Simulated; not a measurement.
# Se3Au2Al4, r2SCAN: a self-consistent calculation at fixed positions

Program: an electronic-structure code (development build), plane waves with its own PAW datasets. The cell is a stack of two films. It was generated, and needn't be a real material.

## Input

Lengths are in Å, energies in eV and positions fractional. Keys for the starting density, mixing and convergence are left out.

```yaml
crystal:
  lattice:
    - [5.797686, -0.041122, 0.15126]
    - [0.029965, -4.366031, -0.125378]
    - [0.221079, 0.251475, 7.941171]
  atoms:
    - { symbol: Se, position: [0.420267, 0.27251, 0.100956] }
    - { symbol: Se, position: [0.684538, 0.85278, 0.237917] }
    - { symbol: Se, position: [0.043219, 0.22873, 0.269467] }
    - { symbol: Au, position: [0.620628, 0.185324, 0.569429] }
    - { symbol: Au, position: [0.087751, 0.608863, 0.836032] }
    - { symbol: Al, position: [0.81693, 0.565309, 0.527764] }
    - { symbol: Al, position: [0.338713, 0.078622, 0.853146] }
    - { symbol: Al, position: [0.330048, 0.577244, 0.567247] }
    - { symbol: Al, position: [0.789091, 0.063502, 0.837086] }
kpoints:
  mp_grid: { grid: [3, 4, 3], shift: [0.5, 0.5, 0.5] }
magnetization:
  spin_polarized: false
scf:
  occupations: { method: gaussian, width: 0.012 }
  lower_state_search: "off"
hamiltonian:
  pseudopotentials: { kind: paw }
  xc: r2scan
basis:
  ecutwfc: 500
```

## Result

- Free energy: -44920.8165 eV per cell, -4991.2018 eV per atom (its zero depends on the PAW datasets)
- Energy extrapolated to zero smearing: -44920.8163 eV per cell
- Valence electrons: 98
- k-points at the start of the run: 18
- Spin: not polarised

Electrons near each atom are the smooth valence density's integral over a sphere (radii in Å: Se 1.40, Au 1.40, Al 1.40). The spheres may overlap, only waves up to 11 Å⁻¹ are summed, and the values aren't ionic charges.

| Atom | Electrons |
|---|---|
| Se 1 | 15.11 |
| Se 2 | 14.84 |
| Se 3 | 14.88 |
| Au 4 | 18.26 |
| Au 5 | 17.97 |
| Al 6 | 2.62 |
| Al 7 | 2.38 |
| Al 8 | 2.05 |
| Al 9 | 2.00 |

Long-wave Fourier components of the smooth valence density, as its integral over the cell times exp(-iG·r), in electrons:

| h k l | d, Å | Re | Im |
|---|---|---|---|
| 0 0 1 | 7.922 | 2.70 | -10.9 |
| 1 0 0 | 5.791 | -3.00 | 5.38 |
| 1 0 1 | 4.801 | 12.7 | -12.4 |
| 1 0 -1 | 4.558 | -2.23 | -23.0 |
| 0 1 0 | 4.359 | 2.04 | -19.7 |
| 0 0 2 | 3.961 | -17.6 | -8.43 |
| 0 1 -1 | 3.922 | 2.49 | 21.5 |
| 0 1 1 | 3.725 | -19.9 | -6.67 |
| 1 1 0 | 3.511 | -17.2 | 27.0 |
| 1 -1 0 | 3.456 | -7.58 | 4.49 |
| 1 0 2 | 3.356 | -10.8 | 29.5 |
| 1 -1 1 | 3.266 | 27.5 | -34.0 |
| 1 1 -1 | 3.229 | 7.49 | -7.47 |
| 1 1 1 | 3.191 | -27.5 | 19.0 |

This state isn't known to be the ground state.
